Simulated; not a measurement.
# Tl3Se3As, PBE: a self-consistent calculation at fixed positions

Program: an electronic-structure code (development build), plane waves with its own PAW datasets. The cell is strained, with displaced atoms. It was generated, and needn't be a real material.

## Input

Lengths are in Å, energies in eV and positions fractional. Keys for the starting density, mixing and convergence are left out.

```yaml
crystal:
  lattice:
    - [4.985256, 2.911775, 2.239284]
    - [-4.924517, 2.67388, 2.399166]
    - [-0.175654, -5.745345, 2.511625]
  atoms:
    - { symbol: Tl, position: [0.200329, 0.21721, 0.595613] }
    - { symbol: Tl, position: [0.586375, 0.208869, 0.211892] }
    - { symbol: Tl, position: [0.208829, 0.591938, 0.214265] }
    - { symbol: Se, position: [0.652087, 0.653619, 0.052204] }
    - { symbol: Se, position: [0.029749, 0.664746, 0.66615] }
    - { symbol: Se, position: [0.643804, 0.035759, 0.654107] }
    - { symbol: As, position: [0.756067, 0.738528, 0.752075] }
kpoints:
  mp_grid: { grid: [4, 4, 3], shift: [0.0, 0.0, 0.0] }
magnetization:
  spin_polarized: false
scf:
  occupations: { method: fermi_dirac }
  lower_state_search: "off"
hamiltonian:
  pseudopotentials: { kind: paw }
  xc: pbe
basis:
  ecutwfc: 420
```

## Result

- Free energy: -55595.6681 eV per cell, -7942.2383 eV per atom (its zero depends on the PAW datasets)
- Energy extrapolated to zero smearing: -55595.6348 eV per cell
- Valence electrons: 102
- k-points at the start of the run: 26
- Spin: not polarised

Electrons near each atom are the smooth valence density's integral over a sphere (radii in Å: Tl 1.40, Se 1.40, As 1.40). The spheres may overlap, only waves up to 11 Å⁻¹ are summed, and the values aren't ionic charges.

| Atom | Electrons |
|---|---|
| Tl 1 | 11.17 |
| Tl 2 | 11.17 |
| Tl 3 | 11.17 |
| Se 4 | 15.03 |
| Se 5 | 15.26 |
| Se 6 | 15.04 |
| As 7 | 14.62 |

Long-wave Fourier components of the smooth valence density, as the integral over the cell of the density times exp(-iG·r), in electrons:

| h k l | d, Å | Re | Im |
|---|---|---|---|
| 0 0 1 | 5.596 | -5.42 | 17.8 |
| 0 1 0 | 5.450 | -6.33 | 18.8 |
| 1 0 0 | 5.401 | -5.59 | 18.3 |
| 1 0 -1 | 5.032 | 1.23 | -2.37 |
| 1 -1 0 | 4.949 | 1.84 | -2.11 |
| 0 1 -1 | 4.831 | 0.73 | 0.23 |
| 1 -1 -1 | 3.812 | 9.33 | -9.70 |
| 1 -1 1 | 3.610 | 13.5 | 8.17 |
| 1 1 -1 | 3.592 | 12.4 | 10.5 |
| 0 1 1 | 3.365 | -25.0 | 21.9 |
| 1 0 1 | 3.281 | -23.3 | 22.3 |
| 1 1 0 | 3.244 | -25.2 | 20.5 |
| 1 0 -2 | 3.035 | -7.94 | -5.27 |
| 1 -2 0 | 2.953 | -10.2 | -3.78 |

This state isn't known to be the ground state.
